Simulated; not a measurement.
# Er4In2, r2SCAN: a self-consistent calculation at fixed positions

Program: an electronic-structure code (development build), plane waves with its own PAW datasets. The cell matches entry 1524048 of the Crystallography Open Database, at 0.997 times its volume per atom.

## Input

Lengths are in Å, energies in eV and positions fractional. Keys for the starting density, mixing and convergence are left out.

```yaml
crystal:
  lattice:
    - [2.644424, 4.580272, 0.0]
    - [-2.644424, 4.580272, 0.0]
    - [0.0, 0.0, 6.572355]
  atoms:
    - { symbol: Er, position: [0.0, 0.0, 0.0] }
    - { symbol: Er, position: [0.0, 0.0, 0.5] }
    - { symbol: Er, position: [0.3333, 0.3334, 0.75] }
    - { symbol: Er, position: [0.6666, 0.6667, 0.25] }
    - { symbol: In, position: [0.3333, 0.3334, 0.25] }
    - { symbol: In, position: [0.6666, 0.6667, 0.75] }
kpoints:
  mp_grid: { grid: [4, 4, 3], shift: [0.0, 0.0, 0.0] }
magnetization:
  spin_polarized: false
scf:
  occupations: { method: fermi_dirac }
hamiltonian:
  pseudopotentials: { kind: paw }
  xc: r2scan
basis:
  ecutwfc: 500
```

## Result

- Free energy: -59613.3360 eV per cell, -9935.5560 eV per atom (its zero depends on the PAW datasets)
- Energy extrapolated to zero smearing: -59612.6043 eV per cell
- Valence electrons: 114
- k-points at the start of the run: 26 (the crystal's symmetry wasn't imposed)
- Spin: not polarised

Electrons near each atom are the smooth valence density's integral over a sphere (radii in Å: Er 1.40, In 1.40). The spheres may overlap, only waves up to 11 Å⁻¹ are summed, and the values aren't ionic charges.

| Atom | Electrons |
|---|---|
| Er 1 | 19.99 |
| Er 2 | 19.99 |
| Er 3 | 20.02 |
| Er 4 | 20.02 |
| In 5 | 11.64 |
| In 6 | 11.64 |

Long-wave Fourier components of the smooth valence density, as its integral over the cell times exp(-iG·r), in electrons:

| h k l | d, Å | Re | Im |
|---|---|---|---|
| 0 1 0 | 4.580 | 7.74 | 0.01 |
| 1 0 0 | 4.580 | 7.74 | -0.01 |
| 1 1 0 | 4.580 | 7.75 | 0.00 |
| 0 1 1 | 3.758 | 12.8 | 0.00 |
| 0 1 -1 | 3.758 | -12.8 | 0.00 |
| 1 0 1 | 3.758 | 12.8 | 0.00 |
| 1 0 -1 | 3.758 | -12.8 | 0.00 |
| 1 1 1 | 3.758 | -12.8 | 0.00 |
| 1 1 -1 | 3.758 | 12.8 | 0.00 |
| 0 0 2 | 3.286 | -16.5 | 0.00 |
| 0 1 2 | 2.670 | 46.9 | -0.01 |
| 0 1 -2 | 2.670 | 46.9 | -0.01 |
| 1 0 2 | 2.670 | 46.9 | 0.01 |
| 1 0 -2 | 2.670 | 46.9 | 0.01 |

This state isn't known to be the ground state.
